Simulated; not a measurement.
# Ti4O6, a composed functional: a self-consistent calculation at fixed positions

Program: an electronic-structure code (development build), plane waves with its own PAW datasets. The cell is strained, with displaced atoms. It was generated, and needn't be a real material.

## Input

Lengths are in Å, energies in eV and positions fractional. Keys for the starting density, mixing and convergence are left out.

```yaml
crystal:
  lattice:
    - [5.41387212, 0.00468165, -0.00176941]
    - [2.96598606, 4.52819073, -0.00497932]
    - [2.96206774, 1.59925193, 4.22942893]
  atoms:
    - { symbol: Ti, position: [0.0839999, 0.08938726, 0.10770459] }
    - { symbol: Ti, position: [0.42476488, 0.40028736, 0.40516166] }
    - { symbol: Ti, position: [0.88109709, 0.89944441, 0.92310656] }
    - { symbol: Ti, position: [0.61322881, 0.58794334, 0.62322355] }
    - { symbol: O, position: [0.69172232, 0.79818198, 0.23030045] }
    - { symbol: O, position: [0.24820864, 0.71862962, 0.79890675] }
    - { symbol: O, position: [0.77777264, 0.25132433, 0.70771024] }
    - { symbol: O, position: [0.33411247, 0.2112136, 0.74717164] }
    - { symbol: O, position: [0.75741664, 0.28110842, 0.21138089] }
    - { symbol: O, position: [0.21273636, 0.7374636, 0.30206213] }
kpoints:
  mp_grid: { grid: [3, 3, 3], shift: [0, 0, 0] }
magnetization:
  spin_polarized: false
scf:
  occupations: { method: methfessel_paxton, width: 0.0522 }
hamiltonian:
  pseudopotentials: { kind: paw }
  xc:
    exchange: pbe
    correlation: pbe
    exx: { coeff: 0.262, omega: 0.297 }
basis:
  ecutwfc: 420
```

## Result

The hybrid ran on the mesh above. Its free energy and density were then corrected to a 4×4×4 mesh, by adding the change that a PBE run showed between the two meshes.

- Free energy: -13379.3745 eV per cell, -1337.9375 eV per atom (its zero depends on the PAW datasets)
- Valence electrons: 84
- k-points at the start of the run: 14
- Spin: not polarised

Electrons near each atom are the smooth valence density's integral over a sphere (radii in Å: Ti 1.40, O 0.95). The spheres may overlap, only waves up to 11 Å⁻¹ are summed, and the values aren't ionic charges.

| Atom | Electrons |
|---|---|
| Ti 1 | 15.51 |
| Ti 2 | 16.41 |
| Ti 3 | 16.28 |
| Ti 4 | 15.15 |
| O 5 | 6.63 |
| O 6 | 6.29 |
| O 7 | 6.57 |
| O 8 | 6.35 |
| O 9 | 6.76 |
| O 10 | 6.46 |

Long-wave Fourier components of the smooth valence density, as its integral over the cell times exp(-iG·r), in electrons:

| h k l | d, Å | Re | Im |
|---|---|---|---|
| 1 1 1 | 4.522 | -1.55 | -1.05 |
| 0 1 0 | 4.236 | 0.30 | -0.08 |
| 1 0 0 | 4.233 | -2.53 | 3.69 |
| 0 0 1 | 4.232 | 1.48 | -0.08 |
| 1 1 0 | 3.729 | 21.8 | 1.86 |
| 1 0 1 | 3.724 | 19.4 | -1.46 |
| 0 1 1 | 3.720 | 21.1 | 0.16 |
| 2 1 1 | 2.700 | -26.6 | 1.12 |
| 1 2 1 | 2.700 | -28.5 | 2.21 |
| 1 1 2 | 2.696 | -28.3 | 4.26 |
| 0 1 -1 | 2.574 | 17.8 | 3.86 |
| 1 0 -1 | 2.572 | 17.7 | 3.76 |
| 1 -1 0 | 2.572 | 15.9 | -1.16 |
| 2 2 1 | 2.320 | 2.95 | -5.33 |

This state isn't known to be the ground state.
